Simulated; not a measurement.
# Eu3Li4N6Ge2, PBE: a self-consistent calculation at fixed positions

Program: an electronic-structure code (development build), plane waves with its own PAW datasets. The cell is a known structure type with other elements put in, then strained and with its atoms displaced. It was generated, and needn't be a real material.

## Input

Lengths are in Å, energies in eV and positions fractional. Keys for the starting density, mixing and convergence are left out.

```yaml
crystal:
  lattice:
    - [3.15709, 5.341117, -0.008221]
    - [3.091605, -5.300994, 0.04187]
    - [0.10882, 0.03247, -6.497744]
  atoms:
    - { symbol: Eu, position: [0.002324, 0.010384, 0.002453] }
    - { symbol: Li, position: [0.53712, 0.18031, 0.888466] }
    - { symbol: Li, position: [0.815939, 0.462422, 0.117915] }
    - { symbol: Li, position: [0.461138, 0.817881, 0.118668] }
    - { symbol: Li, position: [0.170276, 0.534382, 0.880711] }
    - { symbol: Eu, position: [0.195781, 0.819986, 0.500247] }
    - { symbol: Eu, position: [0.805017, 0.176212, 0.49723] }
    - { symbol: "N", position: [0.543406, 0.845555, 0.805261] }
    - { symbol: "N", position: [0.143384, 0.455448, 0.20221] }
    - { symbol: "N", position: [0.446025, 0.130449, 0.194249] }
    - { symbol: "N", position: [0.851783, 0.539319, 0.806902] }
    - { symbol: "N", position: [0.301385, 0.289086, 0.638663] }
    - { symbol: "N", position: [0.704629, 0.710203, 0.358909] }
    - { symbol: Ge, position: [0.624093, 0.606864, 0.67458] }
    - { symbol: Ge, position: [0.380864, 0.383863, 0.315425] }
kpoints:
  mp_grid: { grid: [4, 4, 3], shift: [0.0, 0.5, 0.0] }
magnetization:
  spin_polarized: false
scf:
  occupations: { method: fermi_dirac }
  lower_state_search: "off"
hamiltonian:
  pseudopotentials: { kind: paw }
  xc: pbe
basis:
  ecutwfc: 420
```

## Result

- Free energy: -37999.4566 eV per cell, -2533.2971 eV per atom (its zero depends on the PAW datasets)
- Energy extrapolated to zero smearing: -37998.1690 eV per cell
- Valence electrons: 121
- k-points at the start of the run: 24
- Spin: not polarised

Electrons near each atom are the smooth valence density's integral over a sphere (radii in Å: Eu 1.40, Li 1.40, N 1.02, Ge 1.40). The spheres may overlap, only waves up to 11 Å⁻¹ are summed, and the values aren't ionic charges.

| Atom | Electrons |
|---|---|
| Eu 1 | 14.75 |
| Li 2 | 3.19 |
| Li 3 | 3.11 |
| Li 4 | 3.23 |
| Li 5 | 3.12 |
| Eu 6 | 14.76 |
| Eu 7 | 14.75 |
| N 8 | 4.73 |
| N 9 | 4.78 |
| N 10 | 4.76 |
| N 11 | 4.79 |
| N 12 | 4.68 |
| N 13 | 4.68 |
| Ge 14 | 13.62 |
| Ge 15 | 13.55 |

Long-wave Fourier components of the smooth valence density, as its integral over the cell times exp(-iG·r), in electrons:

| h k l | d, Å | Re | Im |
|---|---|---|---|
| 0 0 1 | 6.498 | -17.4 | -0.97 |
| 1 0 0 | 5.417 | -2.92 | -0.04 |
| 0 1 0 | 5.359 | -0.80 | -1.03 |
| 1 -1 0 | 5.321 | 14.6 | -0.24 |
| 1 0 1 | 4.191 | -4.83 | -0.47 |
| 0 1 1 | 4.144 | -5.81 | -1.87 |
| 1 -1 1 | 4.136 | 9.87 | 0.47 |
| 1 0 -1 | 4.131 | 23.8 | -0.50 |
| 0 1 -1 | 4.125 | 20.6 | -0.12 |
| 1 -1 -1 | 4.097 | 6.30 | 0.82 |
| 0 0 2 | 3.249 | 6.20 | -0.49 |
| 1 1 0 | 3.124 | 12.4 | -1.38 |
| 2 -1 0 | 3.101 | -15.0 | 1.73 |
| 1 -2 0 | 3.068 | -16.5 | 2.45 |

This state isn't known to be the ground state.
